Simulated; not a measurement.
# WBr6Rb2, r2SCAN: a self-consistent calculation at fixed positions

Program: an electronic-structure code (development build), plane waves with its own PAW datasets. The cell is a known structure type with other elements put in, at an estimated volume. It was generated, and needn't be a real material.

## Input

Lengths are in Å, energies in eV and positions fractional. Keys for the starting density, mixing and convergence are left out.

```yaml
crystal:
  lattice:
    - [0.0, 5.365984, 5.365984]
    - [5.365984, 0.0, 5.365984]
    - [5.365984, 5.365984, 0.0]
  atoms:
    - { symbol: W, position: [0.0, 0.0, 0.0] }
    - { symbol: Br, position: [0.76322, 0.23678, 0.23678] }
    - { symbol: Br, position: [0.23678, 0.76322, 0.23678] }
    - { symbol: Br, position: [0.23678, 0.76322, 0.76322] }
    - { symbol: Br, position: [0.76322, 0.23678, 0.76322] }
    - { symbol: Br, position: [0.23678, 0.23678, 0.76322] }
    - { symbol: Br, position: [0.76322, 0.76322, 0.23678] }
    - { symbol: Rb, position: [0.25, 0.25, 0.25] }
    - { symbol: Rb, position: [0.75, 0.75, 0.75] }
kpoints:
  mp_grid: { grid: [3, 3, 3], shift: [0.0, 0.0, 0.0] }
magnetization:
  spin_polarized: false
scf:
  occupations: { method: fermi_dirac, width: 0.052 }
  lower_state_search: "off"
hamiltonian:
  pseudopotentials: { kind: paw }
  xc: r2scan
total_charge: 2
basis:
  ecutwfc: 500
```

## Result

- Free energy: -33728.5294 eV per cell, -3747.6144 eV per atom (its zero depends on the PAW datasets)
- Energy extrapolated to zero smearing: -33728.5294 eV per cell
- Valence electrons: 72
- k-points at the start of the run: 4
- Spin: not polarised

Electrons near each atom are the smooth valence density's integral over a sphere (radii in Å: W 1.40, Br 1.40, Rb 1.40). The spheres may overlap, only waves up to 11 Å⁻¹ are summed, and the values aren't ionic charges.

| Atom | Electrons |
|---|---|
| W 1 | 11.91 |
| Br 2 | 6.00 |
| Br 3 | 6.00 |
| Br 4 | 6.00 |
| Br 5 | 6.00 |
| Br 6 | 6.00 |
| Br 7 | 6.00 |
| Rb 8 | 7.41 |
| Rb 9 | 7.41 |

Long-wave Fourier components of the smooth valence density, as its integral over the cell times exp(-iG·r), in electrons:

| h k l | d, Å | Re | Im |
|---|---|---|---|
| 0 0 1 | 6.196 | 14.4 | 0.00 |
| 0 1 0 | 6.196 | 14.4 | 0.00 |
| 1 0 0 | 6.196 | 14.4 | 0.00 |
| 1 1 1 | 6.196 | 14.4 | 0.00 |
| 0 1 1 | 5.366 | 8.10 | 0.00 |
| 1 0 1 | 5.366 | 8.10 | 0.00 |
| 1 1 0 | 5.366 | 8.10 | 0.00 |
| 1 2 1 | 3.794 | 11.6 | 0.00 |
| 2 1 1 | 3.794 | 11.6 | 0.00 |
| 0 1 -1 | 3.794 | 11.6 | 0.00 |
| 1 0 -1 | 3.794 | 11.6 | 0.00 |
| 1 1 2 | 3.794 | 11.6 | 0.00 |
| 1 -1 0 | 3.794 | 11.6 | 0.00 |
| 0 1 2 | 3.236 | 7.07 | 0.00 |

This state isn't known to be the ground state.
